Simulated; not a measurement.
# SiTiAg2Se4, a composed functional: a self-consistent calculation at fixed positions

Program: an electronic-structure code (development build), plane waves with its own PAW datasets. The cell is a known structure type with other elements put in, at an estimated volume. It was generated, and needn't be a real material.

## Input

Lengths are in Å, energies in eV and positions fractional. Keys for the starting density, mixing and convergence are left out.

```yaml
crystal:
  lattice:
    - [-3.419603, 3.518926, 3.998581]
    - [3.419603, -3.518926, 3.998581]
    - [3.419603, 3.518926, -3.998581]
  atoms:
    - { symbol: Si, position: [0.5, 0.5, 0.0] }
    - { symbol: Ti, position: [0.0, 0.0, 0.0] }
    - { symbol: Ag, position: [0.7092, 0.2092, 0.5] }
    - { symbol: Ag, position: [0.2908, 0.7908, 0.5] }
    - { symbol: Se, position: [0.85125, 0.85325, 0.384] }
    - { symbol: Se, position: [0.46925, 0.46725, 0.616] }
    - { symbol: Se, position: [0.14875, 0.53275, 0.002] }
    - { symbol: Se, position: [0.53075, 0.14675, 0.998] }
kpoints:
  mp_grid: { grid: [2, 2, 2], shift: [0, 0, 0] }
magnetization:
  spin_polarized: false
scf:
  occupations: { method: fermi_dirac }
hamiltonian:
  pseudopotentials: { kind: paw }
  xc:
    exchange: pbe
    correlation: pbe
    exx: { coeff: 0.378, omega: 0.143 }
basis:
  ecutwfc: 420
```

## Result

The hybrid ran on the mesh above. Its free energy and density were then corrected to a 4×4×4 mesh, by adding the change that a PBE run showed between the two meshes.

- Free energy: -40213.5966 eV per cell, -5026.6996 eV per atom (its zero depends on the PAW datasets)
- Valence electrons: 118
- k-points at the start of the run: 5
- Spin: not polarised

Electrons near each atom are the smooth valence density's integral over a sphere (radii in Å: Si 1.40, Ti 1.40, Ag 1.40, Se 1.40). The spheres may overlap, only waves up to 11 Å⁻¹ are summed, and the values aren't ionic charges.

| Atom | Electrons |
|---|---|
| Si 1 | 3.67 |
| Ti 2 | 10.18 |
| Ag 3 | 18.12 |
| Ag 4 | 18.12 |
| Se 5 | 15.18 |
| Se 6 | 15.18 |
| Se 7 | 15.18 |
| Se 8 | 15.18 |

Long-wave Fourier components of the smooth valence density, as its integral over the cell times exp(-iG·r), in electrons:

| h k l | d, Å | Re | Im |
|---|---|---|---|
| 0 1 -1 | 5.283 | -12.0 | 0.00 |
| 1 0 0 | 5.283 | -12.0 | 0.00 |
| 1 0 -1 | 5.198 | 5.05 | 0.00 |
| 0 1 0 | 5.198 | 5.05 | 0.00 |
| 0 0 1 | 4.905 | -13.6 | 0.00 |
| 1 -1 0 | 4.905 | -13.6 | 0.00 |
| 1 1 -1 | 3.999 | -37.3 | 0.00 |
| 1 -1 1 | 3.519 | 2.12 | 0.00 |
| 1 -1 -1 | 3.420 | 1.21 | 0.00 |
| 1 1 -2 | 3.099 | 28.7 | 35.1 |
| 0 2 -1 | 3.099 | 28.7 | -35.1 |
| 1 1 0 | 3.099 | 28.7 | 35.1 |
| 2 0 -1 | 3.099 | 28.7 | -35.1 |
| 0 1 -2 | 2.914 | 18.3 | -23.0 |

This state isn't known to be the ground state.
